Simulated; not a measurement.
# Si2Te4, PBE: a self-consistent calculation at fixed positions

Program: an electronic-structure code (development build), plane waves with its own PAW datasets. The cell is a known structure type with other elements put in, then strained and with its atoms displaced. It was generated, and needn't be a real material.

## Input

Lengths are in Å, energies in eV and positions fractional. Keys for the starting density, mixing and convergence are left out.

```yaml
crystal:
  lattice:
    - [0.062456, 0.004553, 6.406878]
    - [5.300132, -3.276959, 3.252711]
    - [5.171545, 3.170354, -3.1495]
  atoms:
    - { symbol: Si, position: [0.237874, 0.011527, 0.009991] }
    - { symbol: Si, position: [0.762549, 0.986248, 0.981882] }
    - { symbol: Te, position: [0.25396, 0.880622, 0.347785] }
    - { symbol: Te, position: [0.761672, 0.124859, 0.67622] }
    - { symbol: Te, position: [0.227796, 0.38004, 0.873823] }
    - { symbol: Te, position: [0.768152, 0.651297, 0.130909] }
kpoints:
  mp_grid: { grid: [4, 3, 4], shift: [0.0, 0.0, 0.5] }
magnetization:
  spin_polarized: false
scf:
  occupations: { method: fermi_dirac }
  lower_state_search: "off"
hamiltonian:
  pseudopotentials: { kind: paw }
  xc: pbe
basis:
  ecutwfc: 420
```

## Result

- Free energy: -29189.8883 eV per cell, -4864.9814 eV per atom (its zero depends on the PAW datasets)
- Energy extrapolated to zero smearing: -29189.8832 eV per cell
- Valence electrons: 72
- k-points at the start of the run: 24
- Spin: not polarised

Electrons near each atom are the smooth valence density's integral over a sphere (radii in Å: Si 1.40, Te 1.40). The spheres may overlap, only waves up to 11 Å⁻¹ are summed, and the values aren't ionic charges.

| Atom | Electrons |
|---|---|
| Si 1 | 3.52 |
| Si 2 | 3.67 |
| Te 3 | 14.25 |
| Te 4 | 14.40 |
| Te 5 | 14.05 |
| Te 6 | 14.15 |

Long-wave Fourier components of the smooth valence density, as its integral over the cell times exp(-iG·r), in electrons:

| h k l | d, Å | Re | Im |
|---|---|---|---|
| 0 1 0 | 5.543 | 7.01 | 1.42 |
| 1 1 0 | 5.513 | -3.17 | 0.65 |
| 0 0 1 | 5.442 | 10.1 | 0.86 |
| 1 0 -1 | 5.417 | 6.58 | 0.10 |
| 0 1 1 | 5.234 | 13.3 | -0.72 |
| 1 0 0 | 4.549 | 4.06 | 0.01 |
| 1 1 -1 | 4.542 | 2.04 | 0.39 |
| 1 2 0 | 3.479 | 40.9 | -5.49 |
| 1 -1 -1 | 3.434 | 41.9 | 3.50 |
| 1 1 1 | 3.433 | -40.5 | 4.88 |
| 1 0 -2 | 3.383 | -38.1 | -2.76 |
| 0 1 -1 | 3.225 | -36.4 | 0.50 |
| 2 1 -1 | 3.203 | 36.3 | -1.85 |
| 0 2 1 | 3.096 | 2.83 | 1.65 |

This state isn't known to be the ground state.
